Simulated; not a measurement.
# Ni3S2, a composed functional: a self-consistent calculation at fixed positions

Program: an electronic-structure code (development build), plane waves with its own PAW datasets. The cell is a slab in vacuum. It was generated, and needn't be a real material.

## Input

Lengths are in Å, energies in eV and positions fractional. Keys for the starting density, mixing and convergence are left out.

```yaml
crystal:
  lattice:
    - [4.075085, 0.0, 0.0]
    - [0.040711, -4.080809, 0.0]
    - [0.0, 0.0, 15.956786]
  atoms:
    - { symbol: Ni, position: [0.764712, 0.243822, 0.128614], spin: 2.0 }
    - { symbol: Ni, position: [0.265452, 0.506806, 0.193296], spin: 2.0 }
    - { symbol: Ni, position: [0.504966, 0.755989, 0.063048], spin: 2.0 }
    - { symbol: S, position: [0.26074, 0.272508, 0.066378] }
    - { symbol: S, position: [0.75674, 0.755313, 0.190907] }
kpoints:
  mp_grid: { grid: [5, 5, 1], shift: [0.5, 0.5, 0.0] }
magnetization:
  spin_polarized: true
scf:
  occupations: { method: fermi_dirac }
hamiltonian:
  pseudopotentials: { kind: paw }
  xc: { exchange: r2scan, correlation: pbe }
basis:
  ecutwfc: 500
```

## Result

- Free energy: -19345.8743 eV per cell, -3869.1749 eV per atom (its zero depends on the PAW datasets)
- Energy extrapolated to zero smearing: -19345.8211 eV per cell
- Valence electrons: 66
- k-points at the start of the run: 13
- Spin: collinear
- Total spin moment of the cell: about 0.6 μB

Electrons near each atom are the smooth valence density's integral over a sphere (radii in Å: Ni 1.38, S 1.32). The spheres may overlap, only waves up to 11 Å⁻¹ are summed, and the values aren't ionic charges. The spin moments are the program's own, from other spheres that don't overlap.

| Atom | Electrons | Spin moment, μB |
|---|---|---|
| Ni 1 | 18.05 | -0.23 |
| Ni 2 | 17.74 | 0.38 |
| Ni 3 | 17.72 | 0.41 |
| S 4 | 5.59 | 0.00 |
| S 5 | 5.56 | 0.00 |

Long-wave Fourier components of the smooth valence density, as its integral over the cell times exp(-iG·r), in electrons:

| h k l | d, Å | Re | Im |
|---|---|---|---|
| 0 0 1 | 15.957 | 42.3 | -44.2 |
| 0 0 2 | 7.978 | -2.06 | -48.2 |
| 0 0 3 | 5.319 | -23.2 | -20.3 |
| 0 1 0 | 4.081 | -14.5 | 0.69 |
| 1 0 0 | 4.075 | -15.4 | 0.49 |
| 0 0 4 | 3.989 | -13.3 | 1.23 |
| 0 1 1 | 3.954 | -7.26 | 15.2 |
| 0 1 -1 | 3.954 | -2.36 | -11.9 |
| 1 0 1 | 3.948 | -14.6 | 9.65 |
| 1 0 -1 | 3.948 | -12.6 | -2.71 |
| 0 1 2 | 3.633 | 7.04 | 14.6 |
| 0 1 -2 | 3.633 | 15.0 | -3.29 |
| 1 0 2 | 3.629 | -4.38 | 16.0 |
| 1 0 -2 | 3.629 | -14.6 | -4.28 |

This state isn't known to be the ground state.
